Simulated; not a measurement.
# Fe2Se8Tl4, PBE: a self-consistent calculation at fixed positions

Program: an electronic-structure code (development build), plane waves with its own PAW datasets. The cell is a known structure type with other elements put in, then strained and with its atoms displaced. It was generated, and needn't be a real material.

## Input

Lengths are in Å, energies in eV and positions fractional. Keys for the starting density, mixing and convergence are left out.

```yaml
crystal:
  lattice:
    - [0.033539, 5.656045, 5.700681]
    - [5.525705, 0.148873, 5.585347]
    - [5.651766, 5.666772, 0.022812]
  atoms:
    - { symbol: Fe, position: [0.004191, 0.00797, 0.9583] }
    - { symbol: Fe, position: [0.246386, 0.259561, 0.238428] }
    - { symbol: Se, position: [0.363666, 0.413046, 0.378211] }
    - { symbol: Se, position: [0.349234, 0.911589, 0.851088] }
    - { symbol: Se, position: [0.402509, 0.355984, 0.864363] }
    - { symbol: Se, position: [0.854167, 0.381707, 0.892268] }
    - { symbol: Se, position: [0.909878, 0.345727, 0.400263] }
    - { symbol: Se, position: [0.870918, 0.896425, 0.885098] }
    - { symbol: Se, position: [0.408011, 0.874814, 0.332806] }
    - { symbol: Se, position: [0.876288, 0.865486, 0.372737] }
    - { symbol: Tl, position: [0.598777, 0.65194, 0.608601] }
    - { symbol: Tl, position: [0.107433, 0.597988, 0.641559] }
    - { symbol: Tl, position: [0.616323, 0.59891, 0.134569] }
    - { symbol: Tl, position: [0.639026, 0.098466, 0.607035] }
kpoints:
  mp_grid: { grid: [3, 3, 3], shift: [0.5, 0.5, 0.5] }
magnetization:
  spin_polarized: false
scf:
  occupations: { method: fermi_dirac }
  lower_state_search: "off"
hamiltonian:
  pseudopotentials: { kind: paw }
  xc: pbe
basis:
  ecutwfc: 420
```

## Result

- Free energy: -98487.9897 eV per cell, -7034.8564 eV per atom (its zero depends on the PAW datasets)
- Energy extrapolated to zero smearing: -98487.7522 eV per cell
- Valence electrons: 212
- k-points at the start of the run: 14
- Spin: not polarised

Electrons near each atom are the smooth valence density's integral over a sphere (radii in Å: Fe 1.40, Se 1.40, Tl 1.40). The spheres may overlap, only waves up to 11 Å⁻¹ are summed, and the values aren't ionic charges.

| Atom | Electrons |
|---|---|
| Fe 1 | 15.90 |
| Fe 2 | 15.52 |
| Se 3 | 15.12 |
| Se 4 | 15.06 |
| Se 5 | 14.94 |
| Se 6 | 15.06 |
| Se 7 | 15.01 |
| Se 8 | 15.11 |
| Se 9 | 15.01 |
| Se 10 | 14.97 |
| Tl 11 | 11.31 |
| Tl 12 | 11.34 |
| Tl 13 | 11.42 |
| Tl 14 | 11.32 |

Long-wave Fourier components of the smooth valence density, as its integral over the cell times exp(-iG·r), in electrons:

| h k l | d, Å | Re | Im |
|---|---|---|---|
| 1 1 1 | 6.541 | 4.44 | 1.10 |
| 0 0 1 | 6.506 | -0.78 | 3.04 |
| 1 0 0 | 6.487 | -1.20 | 1.22 |
| 0 1 0 | 6.312 | 2.01 | -3.19 |
| 1 1 0 | 5.630 | -0.69 | -0.68 |
| 1 0 1 | 5.584 | -0.88 | 4.00 |
| 0 1 1 | 5.570 | 8.08 | 2.52 |
| 2 1 1 | 4.015 | 27.4 | 4.50 |
| 1 1 2 | 4.002 | 23.2 | 12.3 |
| 1 0 -1 | 3.994 | 24.0 | -5.01 |
| 1 2 1 | 3.926 | 26.7 | 15.0 |
| 0 1 -1 | 3.916 | 23.1 | -10.9 |
| 1 -1 0 | 3.888 | 26.5 | 7.87 |
| 2 1 0 | 3.419 | 18.1 | 25.6 |

This state isn't known to be the ground state.
